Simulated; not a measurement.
# SeO2Gd2, a composed functional: a self-consistent calculation at fixed positions

Program: an electronic-structure code (development build), plane waves with its own PAW datasets. The cell is a slab in vacuum. It was generated, and needn't be a real material.

## Input

Lengths are in Å, energies in eV and positions fractional. Keys for the starting density, mixing and convergence are left out.

```yaml
crystal:
  lattice:
    - [3.762418, 0.0, 0.0]
    - [-0.001224, -6.655889, 0.0]
    - [0.0, 0.0, 11.078407]
  atoms:
    - { symbol: Se, position: [0.941301, 0.001873, 0.048497] }
    - { symbol: O, position: [0.418446, 0.6277, 0.149735] }
    - { symbol: O, position: [0.928545, 0.372663, 0.272581] }
    - { symbol: Gd, position: [0.401715, 0.29815, 0.154191] }
    - { symbol: Gd, position: [0.887606, 0.682258, 0.242897] }
kpoints:
  mp_grid: { grid: [5, 3, 1], shift: [0.0, 0.5, 0.0] }
magnetization:
  spin_polarized: false
scf:
  occupations: { method: fermi_dirac, width: 0.0148 }
  lower_state_search: standard
hamiltonian:
  pseudopotentials: { kind: paw }
  xc: { exchange: r2scan, correlation: pbe }
basis:
  ecutwfc: 500
```

## Result

- Free energy: -25295.0140 eV per cell, -5059.0028 eV per atom (its zero depends on the PAW datasets)
- Energy extrapolated to zero smearing: -25295.0112 eV per cell
- Valence electrons: 64
- k-points at the start of the run: 8
- Spin: not polarised

Electrons near each atom are the smooth valence density's integral over a sphere (radii in Å: Se 1.40, O 0.95, Gd 1.40). The spheres may overlap, only waves up to 11 Å⁻¹ are summed, and the values aren't ionic charges.

| Atom | Electrons |
|---|---|
| Se 1 | 14.96 |
| O 2 | 5.76 |
| O 3 | 5.71 |
| Gd 4 | 15.86 |
| Gd 5 | 16.12 |

Long-wave Fourier components of the smooth valence density, as its integral over the cell times exp(-iG·r), in electrons:

| h k l | d, Å | Re | Im |
|---|---|---|---|
| 0 0 1 | 11.078 | 28.1 | -46.3 |
| 0 1 0 | 6.656 | -4.38 | -0.99 |
| 0 1 1 | 5.705 | 10.2 | 8.43 |
| 0 1 -1 | 5.705 | 8.37 | -17.1 |
| 0 0 2 | 5.539 | -15.7 | -27.2 |
| 0 1 2 | 4.258 | 16.6 | -6.10 |
| 0 1 -2 | 4.258 | 28.4 | -4.13 |
| 1 0 0 | 3.762 | 11.2 | 5.12 |
| 0 0 3 | 3.693 | -9.02 | 2.75 |
| 1 0 1 | 3.563 | 5.97 | -6.67 |
| 1 0 -1 | 3.563 | -1.18 | 4.34 |
| 0 2 0 | 3.328 | -5.62 | -2.50 |
| 1 -1 0 | 3.276 | 19.5 | -6.88 |
| 1 1 0 | 3.275 | 0.36 | 13.4 |

This state isn't known to be the ground state.
